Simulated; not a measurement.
# Zn2V4O8, a composed functional +U: a self-consistent calculation at fixed positions

Program: an electronic-structure code (development build), plane waves with its own PAW datasets. The cell is strained, with displaced atoms. It was generated, and needn't be a real material.

## Input

Lengths are in Å, energies in eV and positions fractional. Keys for the starting density, mixing and convergence are left out.

```yaml
crystal:
  lattice:
    - [-0.101172, 4.258444, 4.192768]
    - [4.256057, -0.13674, 4.228336]
    - [4.206811, 4.244766, -0.087495]
  atoms:
    - { symbol: Zn, position: [0.000579, 0.997081, 0.007027] }
    - { symbol: Zn, position: [0.235476, 0.259999, 0.257642] }
    - { symbol: V, position: [0.630061, 0.603122, 0.629474] }
    - { symbol: V, position: [0.127133, 0.623652, 0.62223] }
    - { symbol: V, position: [0.640565, 0.614156, 0.125624] }
    - { symbol: V, position: [0.633718, 0.107913, 0.625978] }
    - { symbol: O, position: [0.397002, 0.377071, 0.392758] }
    - { symbol: O, position: [0.421625, 0.861848, 0.857633] }
    - { symbol: O, position: [0.362358, 0.377771, 0.865798] }
    - { symbol: O, position: [0.838449, 0.416925, 0.884611] }
    - { symbol: O, position: [0.858468, 0.388597, 0.392007] }
    - { symbol: O, position: [0.876815, 0.879136, 0.847476] }
    - { symbol: O, position: [0.383441, 0.859627, 0.373478] }
    - { symbol: O, position: [0.861357, 0.874386, 0.405581] }
  symmetry: { detect: false, time_reversal: true }
kpoints:
  mp_grid: { grid: [4, 4, 4], shift: [0.0, 0.5, 0.5] }
magnetization:
  spin_polarized: true
scf:
  occupations: { method: fermi_dirac }
  lower_state_search: "off"
hamiltonian:
  pseudopotentials: { kind: paw }
  xc:
    exchange: { pbe: { weight: 1.0, kappa: 0.612, mu: 0.1913 } }
    correlation: { lda: 1.0 }
  hubbard:
    projectors: all-electron-ortho-atomic
    sites: [{ species: V, l: d, u_eff: 4.89 }]
basis:
  ecutwfc: 420
```

## Result

- Free energy: -22953.5543 eV per cell, -1639.5396 eV per atom (its zero depends on the PAW datasets)
- Energy extrapolated to zero smearing: -22953.5543 eV per cell
- Valence electrons: 124
- k-points at the start of the run: 32
- Spin: collinear
- Total spin moment of the cell: about 0.0 μB

Electrons near each atom are the smooth valence density's integral over a sphere (radii in Å: Zn 1.40, V 1.40, O 0.95). The spheres may overlap, only waves up to 11 Å⁻¹ are summed, and the values aren't ionic charges. The spin moments are the program's own, from other spheres that don't overlap.

| Atom | Electrons | Spin moment, μB |
|---|---|---|
| Zn 1 | 11.53 | 0.00 |
| Zn 2 | 11.88 | 0.00 |
| V 3 | 12.50 | 1.52 |
| V 4 | 12.35 | -1.59 |
| V 5 | 12.55 | -1.48 |
| V 6 | 12.62 | 1.52 |
| O 7 | 5.79 | 0.01 |
| O 8 | 5.77 | -0.02 |
| O 9 | 5.75 | 0.00 |
| O 10 | 5.81 | 0.01 |
| O 11 | 5.82 | -0.02 |
| O 12 | 5.79 | 0.01 |
| O 13 | 5.73 | 0.01 |
| O 14 | 5.79 | 0.01 |

Long-wave Fourier components of the smooth valence density, as the integral over the cell of the density times exp(-iG·r), in electrons:

| h k l | d, Å | Re | Im |
|---|---|---|---|
| 0 1 0 | 5.032 | -8.13 | 6.39 |
| 1 0 0 | 4.977 | -5.65 | 9.17 |
| 0 0 1 | 4.957 | -7.79 | 7.08 |
| 1 1 1 | 4.823 | -8.03 | -7.48 |
| 1 0 1 | 4.317 | -1.28 | -1.06 |
| 0 1 1 | 4.280 | -2.30 | 0.88 |
| 1 1 0 | 4.253 | -0.49 | -0.08 |
| 1 -1 0 | 3.094 | 17.8 | -0.52 |
| 0 1 -1 | 3.074 | 17.1 | -0.36 |
| 1 0 -1 | 3.036 | 17.3 | 1.64 |
| 1 2 1 | 2.997 | 17.5 | -2.55 |
| 1 1 2 | 2.987 | 17.4 | -1.19 |
| 2 1 1 | 2.986 | 17.4 | 3.16 |
| 1 -1 1 | 2.641 | 17.4 | -17.9 |

This state isn't known to be the ground state.
